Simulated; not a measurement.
# Ta8Al2C6, a composed functional: a self-consistent calculation at fixed positions

Program: an electronic-structure code (development build), plane waves with its own PAW datasets. The cell is disordered. It was generated, and needn't be a real material.

## Input

Lengths are in Å, energies in eV and positions fractional. Keys for the starting density, mixing and convergence are left out.

```yaml
crystal:
  lattice:
    - [6.221165, -0.122528, 0.281748]
    - [-1.163078, 5.100081, -0.484797]
    - [0.417182, -0.015597, 6.703055]
  atoms:
    - { symbol: Ta, position: [0.615063, 0.254655, 0.408959] }
    - { symbol: Ta, position: [0.442955, 0.521761, 0.155077] }
    - { symbol: Ta, position: [0.02194, 0.131442, 0.292438] }
    - { symbol: Ta, position: [0.800494, 0.757003, 0.881894] }
    - { symbol: Ta, position: [0.229736, 0.847617, 0.996596] }
    - { symbol: Ta, position: [0.202768, 0.296966, 0.829534] }
    - { symbol: Ta, position: [0.774623, 0.266427, 0.007548] }
    - { symbol: Ta, position: [0.007048, 0.63523, 0.351896] }
    - { symbol: Al, position: [0.899909, 0.38813, 0.656451] }
    - { symbol: Al, position: [0.24047, 0.686162, 0.636242] }
    - { symbol: C, position: [0.569454, 0.402271, 0.745769] }
    - { symbol: C, position: [0.231497, 0.027171, 0.552869] }
    - { symbol: C, position: [0.879079, 0.931356, 0.586735] }
    - { symbol: C, position: [0.319216, 0.950911, 0.312558] }
    - { symbol: C, position: [0.673401, 0.651671, 0.578511] }
    - { symbol: C, position: [0.56248, 0.917548, 0.606418] }
kpoints:
  mp_grid: { grid: [3, 4, 3], shift: [0.5, 0.0, 0.5] }
magnetization:
  spin_polarized: false
scf:
  occupations: { method: gaussian, width: 0.0223 }
  lower_state_search: "off"
hamiltonian:
  pseudopotentials: { kind: paw }
  xc: { exchange: b88, correlation: pbe }
basis:
  ecutwfc: 420
```

## Result

- Free energy: -82319.5816 eV per cell, -5144.9739 eV per atom (its zero depends on the PAW datasets)
- Energy extrapolated to zero smearing: -82319.5808 eV per cell
- Valence electrons: 134
- k-points at the start of the run: 19
- Spin: not polarised

Electrons near each atom are the smooth valence density's integral over a sphere (radii in Å: Ta 1.40, Al 1.40, C 1.06). The spheres may overlap, only waves up to 11 Å⁻¹ are summed, and the values aren't ionic charges.

| Atom | Electrons |
|---|---|
| Ta 1 | 11.67 |
| Ta 2 | 11.28 |
| Ta 3 | 11.56 |
| Ta 4 | 11.64 |
| Ta 5 | 11.50 |
| Ta 6 | 11.59 |
| Ta 7 | 11.49 |
| Ta 8 | 11.78 |
| Al 9 | 3.35 |
| Al 10 | 3.18 |
| C 11 | 3.85 |
| C 12 | 3.85 |
| C 13 | 3.84 |
| C 14 | 3.93 |
| C 15 | 4.06 |
| C 16 | 3.70 |

Long-wave Fourier components of the smooth valence density, as the integral over the cell of the density times exp(-iG·r), in electrons:

| h k l | d, Å | Re | Im |
|---|---|---|---|
| 0 0 1 | 6.653 | 6.74 | -7.26 |
| 1 0 0 | 6.019 | 8.21 | 2.08 |
| 0 1 0 | 5.076 | -2.27 | -5.23 |
| 1 0 1 | 4.662 | -3.93 | -7.94 |
| 1 -1 0 | 4.428 | 4.83 | -11.0 |
| 1 0 -1 | 4.288 | 4.13 | -2.07 |
| 0 1 -1 | 4.212 | -1.20 | 1.09 |
| 1 -1 1 | 3.941 | 0.27 | 16.9 |
| 0 1 1 | 3.880 | -9.09 | 3.53 |
| 1 1 0 | 3.495 | 11.6 | -1.29 |
| 1 -1 -1 | 3.475 | 5.53 | -4.13 |
| 0 0 2 | 3.327 | 3.51 | 15.6 |
| 1 1 -1 | 3.107 | 8.40 | 12.9 |
| 1 1 1 | 3.082 | 7.59 | -22.1 |

This state isn't known to be the ground state.
